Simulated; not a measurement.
# LaO6S3, PBE: a self-consistent calculation at fixed positions

Program: an electronic-structure code (development build), plane waves with its own PAW datasets. The cell is a known structure type with other elements put in, at an estimated volume. It was generated, and needn't be a real material.

## Input

Lengths are in Å, energies in eV and positions fractional. Keys for the starting density, mixing and convergence are left out.

```yaml
crystal:
  lattice:
    - [5.979825, 3.452453, 1.536957]
    - [-5.979825, 3.452453, 1.536957]
    - [0.0, -6.904906, 1.536957]
  atoms:
    - { symbol: La, position: [0.2723, 0.2723, 0.2723] }
    - { symbol: O, position: [0.5591, 0.15312, 0.15308] }
    - { symbol: O, position: [0.15308, 0.5591, 0.15312] }
    - { symbol: O, position: [0.15312, 0.15308, 0.5591] }
    - { symbol: O, position: [0.6049, 0.86067, 0.86063] }
    - { symbol: O, position: [0.86063, 0.6049, 0.86067] }
    - { symbol: O, position: [0.86067, 0.86063, 0.6049] }
    - { symbol: S, position: [0.4255, 0.88584, 0.88586] }
    - { symbol: S, position: [0.88586, 0.4255, 0.88584] }
    - { symbol: S, position: [0.88584, 0.88586, 0.4255] }
kpoints:
  mp_grid: { grid: [4, 4, 4], shift: [0.5, 0.5, 0.5] }
magnetization:
  spin_polarized: false
scf:
  occupations: { method: cold, width: 0.0114 }
  lower_state_search: "off"
hamiltonian:
  pseudopotentials: { kind: paw }
  xc: pbe
basis:
  ecutwfc: 420
```

## Result

- Free energy: -12356.3398 eV per cell, -1235.6340 eV per atom (its zero depends on the PAW datasets)
- Energy extrapolated to zero smearing: -12356.3397 eV per cell
- Valence electrons: 65
- k-points at the start of the run: 12
- Spin: not polarised

Electrons near each atom are the smooth valence density's integral over a sphere (radii in Å: La 1.40, O 0.95, S 1.32). The spheres may overlap, only waves up to 11 Å⁻¹ are summed, and the values aren't ionic charges.

| Atom | Electrons |
|---|---|
| La 1 | 7.99 |
| O 2 | 6.02 |
| O 3 | 6.02 |
| O 4 | 6.02 |
| O 5 | 5.97 |
| O 6 | 5.97 |
| O 7 | 5.97 |
| S 8 | 8.33 |
| S 9 | 8.33 |
| S 10 | 8.33 |

Long-wave Fourier components of the smooth valence density, as its integral over the cell times exp(-iG·r), in electrons:

| h k l | d, Å | Re | Im |
|---|---|---|---|
| 1 0 -1 | 5.980 | 4.90 | 0.00 |
| 1 -1 0 | 5.980 | 4.90 | 0.00 |
| 0 1 -1 | 5.980 | 4.90 | 0.00 |
| 0 0 1 | 4.212 | 4.98 | 1.84 |
| 0 1 0 | 4.212 | 4.98 | 1.84 |
| 1 0 0 | 4.212 | 4.98 | 1.84 |
| 2 -1 -1 | 3.453 | -9.39 | -2.78 |
| 1 -2 1 | 3.453 | -9.39 | 2.78 |
| 1 1 -2 | 3.453 | -9.39 | 2.78 |
| 1 -1 1 | 3.444 | -20.4 | 0.65 |
| 1 -1 -1 | 3.444 | -20.4 | -0.65 |
| 1 1 -1 | 3.444 | -20.4 | 0.65 |
| 2 0 -2 | 2.990 | 14.2 | 0.01 |
| 2 -2 0 | 2.990 | 14.2 | -0.01 |

This state isn't known to be the ground state.
